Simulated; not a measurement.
# VNaCs2F6, PBEsol +U: a self-consistent calculation at fixed positions

Program: an electronic-structure code (development build), plane waves with its own PAW datasets. The cell is a known structure type with other elements put in, at an estimated volume. It was generated, and needn't be a real material.

## Input

Lengths are in Å, energies in eV and positions fractional. Keys for the starting density, mixing and convergence are left out.

```yaml
crystal:
  lattice:
    - [0.0, 4.25935133, 4.25935133]
    - [4.25935133, 0.0, 4.25935133]
    - [4.25935133, 4.25935133, 0.0]
  atoms:
    - { symbol: V, position: [0.0, 0.0, 0.0], spin: 2.0 }
    - { symbol: Na, position: [0.5, 0.5, 0.5] }
    - { symbol: Cs, position: [0.25, 0.25, 0.25] }
    - { symbol: Cs, position: [0.75, 0.75, 0.75] }
    - { symbol: F, position: [0.771168052, 0.228831948, 0.228831948] }
    - { symbol: F, position: [0.228831948, 0.771168052, 0.771168052] }
    - { symbol: F, position: [0.228831948, 0.771168052, 0.228831948] }
    - { symbol: F, position: [0.771168052, 0.228831948, 0.771168052] }
    - { symbol: F, position: [0.228831948, 0.228831948, 0.771168052] }
    - { symbol: F, position: [0.771168052, 0.771168052, 0.228831948] }
kpoints:
  mp_grid: { grid: [4, 4, 4], shift: [0.0, 0.0, 0.0] }
magnetization:
  spin_polarized: true
scf:
  occupations: { method: fermi_dirac }
hamiltonian:
  pseudopotentials: { kind: paw }
  xc: pbesol
  hubbard:
    projectors: all-electron-ortho-atomic
    sites: [{ species: V, l: d, u_eff: 1.92 }]
basis:
  ecutwfc: 420
```

## Result

- Free energy: -20346.3934 eV per cell, -2034.6393 eV per atom (its zero depends on the PAW datasets)
- Energy extrapolated to zero smearing: -20346.3929 eV per cell
- Valence electrons: 82
- k-points at the start of the run: 36 (the crystal's symmetry wasn't imposed)
- Spin: collinear
- Total spin moment of the cell: about 2.0 μB

Electrons near each atom are the smooth valence density's integral over a sphere (radii in Å: V 1.40, Na 1.40, Cs 1.40, F 0.96). The spheres may overlap, only waves up to 11 Å⁻¹ are summed, and the values aren't ionic charges. The spin moments are the program's own, from other spheres that don't overlap.

| Atom | Electrons | Spin moment, μB |
|---|---|---|
| V 1 | 12.92 | 1.51 |
| Na 2 | 8.39 | 0.00 |
| Cs 3 | 6.72 | 0.00 |
| Cs 4 | 6.72 | 0.00 |
| F 5 | 6.72 | 0.01 |
| F 6 | 6.72 | 0.01 |
| F 7 | 6.72 | 0.01 |
| F 8 | 6.72 | 0.01 |
| F 9 | 6.72 | 0.01 |
| F 10 | 6.72 | 0.01 |

Eigenvalues of the Hubbard occupation matrices (spin up; spin down):

- V 1 3d: 0.13 0.22 0.22 0.99 0.99; 0.08 0.08 0.10 0.19 0.19

Long-wave Fourier components of the smooth valence density, as the integral over the cell of the density times exp(-iG·r), in electrons:

| h k l | d, Å | Re | Im |
|---|---|---|---|
| 0 0 1 | 4.918 | 7.93 | 0.00 |
| 0 1 0 | 4.918 | 7.90 | 0.00 |
| 1 0 0 | 4.918 | 7.90 | 0.00 |
| 1 1 1 | 4.918 | 7.90 | 0.00 |
| 0 1 1 | 4.259 | 20.3 | 0.00 |
| 1 0 1 | 4.259 | 20.3 | 0.00 |
| 1 1 0 | 4.259 | 20.3 | 0.00 |
| 0 1 -1 | 3.012 | 10.7 | 0.00 |
| 1 0 -1 | 3.012 | 10.7 | 0.00 |
| 1 1 2 | 3.012 | 10.7 | 0.00 |
| 1 2 1 | 3.012 | 10.6 | 0.00 |
| 1 -1 0 | 3.012 | 10.6 | 0.00 |
| 2 1 1 | 3.012 | 10.6 | 0.00 |
| 0 1 2 | 2.568 | -0.08 | 0.00 |

This state isn't known to be the ground state.
